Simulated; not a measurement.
# BaO, r2SCAN: a self-consistent calculation at fixed positions

Program: an electronic-structure code (development build), plane waves with its own PAW datasets. The cell matches entry 1011362 of the Crystallography Open Database, at 1.027 times its volume per atom.

## Input

Lengths are in Å, energies in eV and positions fractional. Keys for the starting density, mixing and convergence are left out.

```yaml
crystal:
  lattice:
    - [0.0, 2.772357, 2.772357]
    - [2.772357, 0.0, 2.772357]
    - [2.772357, 2.772357, 0.0]
  atoms:
    - { symbol: Ba, position: [0.0, 0.0, 0.0] }
    - { symbol: O, position: [0.5, 0.5, 0.5] }
kpoints:
  mp_grid: { grid: [6, 6, 6], shift: [0.0, 0.0, 0.0] }
magnetization:
  spin_polarized: false
scf:
  occupations: { method: fermi_dirac }
  lower_state_search: "off"
hamiltonian:
  pseudopotentials: { kind: paw }
  xc: r2scan
basis:
  ecutwfc: 500
```

## Result

- Free energy: -6535.9619 eV per cell, -3267.9810 eV per atom (its zero depends on the PAW datasets)
- Energy extrapolated to zero smearing: -6535.9619 eV per cell
- Valence electrons: 16
- k-points at the start of the run: 16
- Spin: not polarised

Electrons near each atom are the smooth valence density's integral over a sphere (radii in Å: Ba 1.40, O 0.95). The spheres may overlap, only waves up to 11 Å⁻¹ are summed, and the values aren't ionic charges.

| Atom | Electrons |
|---|---|
| Ba 1 | 7.41 |
| O 2 | 5.62 |

Long-wave Fourier components of the smooth valence density, as its integral over the cell times exp(-iG·r), in electrons:

| h k l | d, Å | Re | Im |
|---|---|---|---|
| 0 0 1 | 3.201 | -0.97 | 0.00 |
| 0 1 0 | 3.201 | -0.97 | 0.00 |
| 1 0 0 | 3.201 | -0.97 | 0.00 |
| 1 1 1 | 3.201 | -0.97 | 0.00 |
| 0 1 1 | 2.772 | 7.37 | 0.00 |
| 1 0 1 | 2.772 | 7.37 | 0.00 |
| 1 1 0 | 2.772 | 7.37 | 0.00 |
| 0 1 -1 | 1.960 | 3.70 | 0.00 |
| 1 0 -1 | 1.960 | 3.70 | 0.00 |
| 1 1 2 | 1.960 | 3.70 | 0.00 |
| 1 2 1 | 1.960 | 3.70 | 0.00 |
| 1 -1 0 | 1.960 | 3.70 | 0.00 |
| 2 1 1 | 1.960 | 3.70 | 0.00 |
| 0 1 2 | 1.672 | -2.03 | 0.00 |

This state isn't known to be the ground state.
